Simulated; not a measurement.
# KI, PBE: a self-consistent calculation at fixed positions

Program: an electronic-structure code (development build), plane waves with its own PAW datasets. The cell is a known structure type with other elements put in, at an estimated volume. It was generated, and needn't be a real material.

## Input

Lengths are in Å, energies in eV and positions fractional. Keys for the starting density, mixing and convergence are left out.

```yaml
crystal:
  lattice:
    - [0.0, 3.188753, 3.188753]
    - [3.188753, 0.0, 3.188753]
    - [3.188753, 3.188753, 0.0]
  atoms:
    - { symbol: K, position: [0.5, 0.5, 0.5] }
    - { symbol: I, position: [0.0, 0.0, 0.0] }
kpoints:
  mp_grid: { grid: [5, 5, 5], shift: [0.0, 0.0, 0.0] }
magnetization:
  spin_polarized: false
scf:
  occupations: { method: fermi_dirac }
  lower_state_search: "off"
hamiltonian:
  pseudopotentials: { kind: paw }
  xc: pbe
basis:
  ecutwfc: 420
```

## Result

- Free energy: -9053.1500 eV per cell, -4526.5750 eV per atom (its zero depends on the PAW datasets)
- Energy extrapolated to zero smearing: -9053.1500 eV per cell
- Valence electrons: 26
- k-points at the start of the run: 10
- Spin: not polarised

Electrons near each atom are the smooth valence density's integral over a sphere (radii in Å: K 1.40, I 1.40). The spheres may overlap, only waves up to 11 Å⁻¹ are summed, and the values aren't ionic charges.

| Atom | Electrons |
|---|---|
| K 1 | 7.92 |
| I 2 | 15.24 |

Long-wave Fourier components of the smooth valence density, as its integral over the cell times exp(-iG·r), in electrons:

| h k l | d, Å | Re | Im |
|---|---|---|---|
| 0 1 0 | 3.682 | 5.96 | 0.00 |
| 1 0 0 | 3.682 | 5.96 | 0.00 |
| 1 1 1 | 3.682 | 5.96 | 0.00 |
| 0 0 1 | 3.682 | 5.96 | 0.00 |
| 1 1 0 | 3.189 | 16.0 | 0.00 |
| 0 1 1 | 3.189 | 16.0 | 0.00 |
| 1 0 1 | 3.189 | 16.0 | 0.00 |
| 1 -1 0 | 2.255 | 11.1 | 0.00 |
| 1 2 1 | 2.255 | 11.1 | 0.00 |
| 2 1 1 | 2.255 | 11.1 | 0.00 |
| 0 1 -1 | 2.255 | 11.1 | 0.00 |
| 1 0 -1 | 2.255 | 11.1 | 0.00 |
| 1 1 2 | 2.255 | 11.1 | 0.00 |
| 0 2 1 | 1.923 | 3.37 | 0.00 |

This state isn't known to be the ground state.
